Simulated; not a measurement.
# CdN2Br2, a composed functional: a self-consistent calculation at fixed positions

Program: an electronic-structure code (development build), plane waves with its own PAW datasets. The cell is a known structure type with other elements put in, at an estimated volume. It was generated, and needn't be a real material.

## Input

Lengths are in Å, energies in eV and positions fractional. Keys for the starting density, mixing and convergence are left out.

```yaml
crystal:
  lattice:
    - [4.2597, 4.31739, 0.0]
    - [4.2597, -4.31739, 0.0]
    - [0.0, 0.0, -4.12457]
  atoms:
    - { symbol: Cd, position: [0.0, 0.0, 0.0] }
    - { symbol: "N", position: [0.25, 0.75, 0.0] }
    - { symbol: "N", position: [0.75, 0.25, 0.0] }
    - { symbol: Br, position: [0.226, 0.226, 0.5] }
    - { symbol: Br, position: [0.774, 0.774, 0.5] }
kpoints:
  mp_grid: { grid: [3, 3, 5], shift: [0.0, 0.0, 0.0] }
magnetization:
  spin_polarized: false
scf:
  occupations: { method: fermi_dirac }
  lower_state_search: "off"
hamiltonian:
  pseudopotentials: { kind: paw }
  xc:
    exchange: { pbe: { weight: 1.0, kappa: 1.233, mu: 0.1443 } }
    correlation: pbe
basis:
  ecutwfc: 420
```

## Result

- Free energy: -14430.5939 eV per cell, -2886.1188 eV per atom (its zero depends on the PAW datasets)
- Energy extrapolated to zero smearing: -14430.3459 eV per cell
- Valence electrons: 44
- k-points at the start of the run: 12
- Spin: not polarised

Electrons near each atom are the smooth valence density's integral over a sphere (radii in Å: Cd 1.40, N 1.02, Br 1.40). The spheres may overlap, only waves up to 11 Å⁻¹ are summed, and the values aren't ionic charges.

| Atom | Electrons |
|---|---|
| Cd 1 | 18.77 |
| N 2 | 4.16 |
| N 3 | 4.16 |
| Br 4 | 5.88 |
| Br 5 | 5.88 |

Long-wave Fourier components of the smooth valence density, as its integral over the cell times exp(-iG·r), in electrons:

| h k l | d, Å | Re | Im |
|---|---|---|---|
| 0 1 0 | 6.064 | 19.4 | 0.00 |
| 1 0 0 | 6.064 | 19.4 | 0.00 |
| 1 -1 0 | 4.317 | 17.0 | 0.00 |
| 1 1 0 | 4.260 | 15.5 | 0.00 |
| 0 0 1 | 4.125 | 15.0 | 0.00 |
| 0 1 1 | 3.410 | 13.4 | 0.00 |
| 0 1 -1 | 3.410 | 13.4 | 0.00 |
| 1 0 1 | 3.410 | 13.4 | 0.00 |
| 1 0 -1 | 3.410 | 13.4 | 0.00 |
| 0 2 0 | 3.032 | 1.73 | 0.00 |
| 2 0 0 | 3.032 | 1.73 | 0.00 |
| 1 -1 1 | 2.982 | 1.52 | 0.00 |
| 1 -1 -1 | 2.982 | 1.52 | 0.00 |
| 1 1 1 | 2.963 | 24.9 | 0.00 |

This state isn't known to be the ground state.
